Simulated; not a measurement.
# SnUNi2, PBE: a self-consistent calculation at fixed positions

Program: an electronic-structure code (development build), plane waves with its own PAW datasets. The cell matches entry 1539137 of the Crystallography Open Database, at 1.017 times its volume per atom.

## Input

Lengths are in Å, energies in eV and positions fractional. Keys for the starting density, mixing and convergence are left out.

```yaml
crystal:
  lattice:
    - [0.0, 3.26123878, 3.26123878]
    - [3.26123878, 0.0, 3.26123878]
    - [3.26123878, 3.26123878, 0.0]
  atoms:
    - { symbol: Sn, position: [0.0, 0.0, 0.0] }
    - { symbol: U, position: [0.5, 0.5, 0.5], spin: 2.0 }
    - { symbol: Ni, position: [0.25, 0.25, 0.25], spin: 2.0 }
    - { symbol: Ni, position: [0.75, 0.75, 0.75], spin: 2.0 }
kpoints:
  mp_grid: { grid: [5, 5, 5], shift: [0.0, 0.0, 0.0] }
magnetization:
  spin_polarized: true
scf:
  occupations: { method: methfessel_paxton, width: 0.0738 }
hamiltonian:
  pseudopotentials: { kind: paw }
  xc: pbe
basis:
  ecutwfc: 420
```

## Result

- Free energy: -31795.0427 eV per cell, -7948.7607 eV per atom (its zero depends on the PAW datasets)
- Energy extrapolated to zero smearing: -31795.0423 eV per cell
- Valence electrons: 64
- k-points at the start of the run: 10
- Spin: collinear
- Total spin moment of the cell: about 1.0 μB

Electrons near each atom are the smooth valence density's integral over a sphere (radii in Å: Sn 1.40, U 1.40, Ni 1.38). The spheres may overlap, only waves up to 11 Å⁻¹ are summed, and the values aren't ionic charges. The spin moments are the program's own, from other spheres that don't overlap.

| Atom | Electrons | Spin moment, μB |
|---|---|---|
| Sn 1 | 12.43 | -0.02 |
| U 2 | 11.00 | 1.24 |
| Ni 3 | 17.67 | -0.21 |
| Ni 4 | 17.67 | -0.21 |

Long-wave Fourier components of the smooth valence density, as the integral over the cell of the density times exp(-iG·r), in electrons:

| h k l | d, Å | Re | Im |
|---|---|---|---|
| 0 0 1 | 3.766 | 2.19 | 0.00 |
| 0 1 0 | 3.766 | 2.19 | 0.00 |
| 1 0 0 | 3.766 | 2.19 | 0.00 |
| 1 1 1 | 3.766 | 2.19 | 0.00 |
| 0 1 1 | 3.261 | -13.4 | 0.00 |
| 1 0 1 | 3.261 | -13.4 | 0.00 |
| 1 1 0 | 3.261 | -13.4 | 0.00 |
| 0 1 -1 | 2.306 | 32.6 | 0.00 |
| 1 0 -1 | 2.306 | 32.6 | 0.00 |
| 1 1 2 | 2.306 | 32.6 | 0.00 |
| 1 -1 0 | 2.306 | 32.6 | 0.00 |
| 1 2 1 | 2.306 | 32.6 | 0.00 |
| 2 1 1 | 2.306 | 32.6 | 0.00 |
| 0 1 2 | 1.967 | 3.24 | 0.00 |

This state isn't known to be the ground state. An open f shell has many self-consistent states, and a run often ends in a higher one.
